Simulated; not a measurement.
# Ca2Ta2Rb2, a composed functional: a self-consistent calculation at fixed positions

Program: an electronic-structure code (development build), plane waves with its own PAW datasets. The cell is a known structure type with other elements put in, at an estimated volume. It was generated, and needn't be a real material.

## Input

Lengths are in Å, energies in eV and positions fractional. Keys for the starting density, mixing and convergence are left out.

```yaml
crystal:
  lattice:
    - [4.552327, 0.0, 0.0]
    - [0.0, 4.552327, 0.0]
    - [0.0, 0.0, 8.343173]
  atoms:
    - { symbol: Ca, position: [0.0, 0.5, 0.1884] }
    - { symbol: Ca, position: [0.5, 0.0, 0.8116] }
    - { symbol: Ta, position: [0.0, 0.0, 0.0] }
    - { symbol: Ta, position: [0.5, 0.5, 0.0] }
    - { symbol: Rb, position: [0.0, 0.5, 0.6434] }
    - { symbol: Rb, position: [0.5, 0.0, 0.3566] }
kpoints:
  mp_grid: { grid: [4, 4, 2], shift: [0.0, 0.0, 0.5] }
magnetization:
  spin_polarized: false
scf:
  occupations: { method: fermi_dirac }
  lower_state_search: "off"
hamiltonian:
  pseudopotentials: { kind: paw }
  xc: { exchange: { rpw86: 0.22, slater: 0.78 }, correlation: lyp }
basis:
  ecutwfc: 420
```

## Result

- Free energy: -29217.4054 eV per cell, -4869.5676 eV per atom (its zero depends on the PAW datasets)
- Energy extrapolated to zero smearing: -29217.3059 eV per cell
- Valence electrons: 64
- k-points at the start of the run: 6
- Spin: not polarised

Electrons near each atom are the smooth valence density's integral over a sphere (radii in Å: Ca 1.40, Ta 1.40, Rb 1.40). The spheres may overlap, only waves up to 11 Å⁻¹ are summed, and the values aren't ionic charges.

| Atom | Electrons |
|---|---|
| Ca 1 | 8.91 |
| Ca 2 | 8.91 |
| Ta 3 | 11.19 |
| Ta 4 | 11.19 |
| Rb 5 | 7.50 |
| Rb 6 | 7.50 |

Long-wave Fourier components of the smooth valence density, as its integral over the cell times exp(-iG·r), in electrons:

| h k l | d, Å | Re | Im |
|---|---|---|---|
| 0 0 1 | 8.343 | 20.8 | 0.00 |
| 0 0 2 | 4.172 | 4.90 | 0.00 |
| 0 1 1 | 3.996 | 0.00 | 4.03 |
| 0 1 -1 | 3.996 | 0.00 | -4.03 |
| 1 0 1 | 3.996 | 0.00 | -4.03 |
| 1 0 -1 | 3.996 | 0.00 | 4.03 |
| 1 1 0 | 3.219 | -6.74 | 0.00 |
| 1 -1 0 | 3.219 | -6.74 | 0.00 |
| 0 1 2 | 3.076 | 0.00 | 16.3 |
| 0 1 -2 | 3.076 | 0.00 | -16.3 |
| 1 0 2 | 3.076 | 0.00 | -16.3 |
| 1 0 -2 | 3.076 | 0.00 | 16.3 |
| 1 1 1 | 3.003 | 13.9 | 0.00 |
| 1 1 -1 | 3.003 | 13.9 | 0.00 |

This state isn't known to be the ground state.
